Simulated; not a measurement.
# Pd2PbI, a composed functional: a self-consistent calculation at fixed positions

Program: an electronic-structure code (development build), plane waves with its own PAW datasets. The cell is a known structure type with other elements put in, then strained and with its atoms displaced. It was generated, and needn't be a real material.

## Input

Lengths are in Å, energies in eV and positions fractional. Keys for the starting density, mixing and convergence are left out.

```yaml
crystal:
  lattice:
    - [0.003738, 3.626627, 3.623799]
    - [3.627376, 0.004349, 3.623188]
    - [3.62641, 3.62505, 0.005315]
  atoms:
    - { symbol: Pd, position: [0.236727, 0.254083, 0.259585] }
    - { symbol: Pd, position: [0.754183, 0.75828, 0.743302] }
    - { symbol: Pb, position: [0.502472, 0.496688, 0.517647] }
    - { symbol: I, position: [0.000761, 0.987893, 0.004643] }
kpoints:
  mp_grid: { grid: [4, 4, 4], shift: [0.0, 0.0, 0.0] }
magnetization:
  spin_polarized: false
scf:
  occupations: { method: fermi_dirac }
  lower_state_search: "off"
hamiltonian:
  pseudopotentials: { kind: paw }
  xc: { exchange: { pbe: 0.53, b88: 0.47 }, correlation: pbe }
basis:
  ecutwfc: 420
```

## Result

- Free energy: -33412.3425 eV per cell, -8353.0856 eV per atom (its zero depends on the PAW datasets)
- Energy extrapolated to zero smearing: -33412.3151 eV per cell
- Valence electrons: 67
- k-points at the start of the run: 36
- Spin: not polarised

Electrons near each atom are the smooth valence density's integral over a sphere (radii in Å: Pd 1.40, Pb 1.40, I 1.40). The spheres may overlap, only waves up to 11 Å⁻¹ are summed, and the values aren't ionic charges.

| Atom | Electrons |
|---|---|
| Pd 1 | 17.05 |
| Pd 2 | 17.05 |
| Pb 3 | 11.90 |
| I 4 | 14.96 |

Long-wave Fourier components of the smooth valence density, as its integral over the cell times exp(-iG·r), in electrons:

| h k l | d, Å | Re | Im |
|---|---|---|---|
| 1 1 1 | 4.189 | 2.40 | 1.57 |
| 1 0 0 | 4.183 | 4.41 | 0.14 |
| 0 1 0 | 4.182 | 3.18 | 0.74 |
| 0 0 1 | 4.181 | 1.43 | 0.72 |
| 0 1 1 | 3.625 | -6.12 | 1.02 |
| 1 0 1 | 3.624 | -6.19 | -2.03 |
| 1 1 0 | 3.621 | -6.08 | 1.15 |
| 1 1 2 | 2.564 | 35.0 | -1.79 |
| 1 2 1 | 2.563 | 35.0 | -0.69 |
| 2 1 1 | 2.563 | 35.0 | -0.23 |
| 1 -1 0 | 2.562 | 35.0 | 0.45 |
| 1 0 -1 | 2.560 | 34.9 | 1.56 |
| 0 1 -1 | 2.559 | 34.9 | 1.11 |
| 1 2 2 | 2.187 | 2.00 | 1.63 |

This state isn't known to be the ground state.
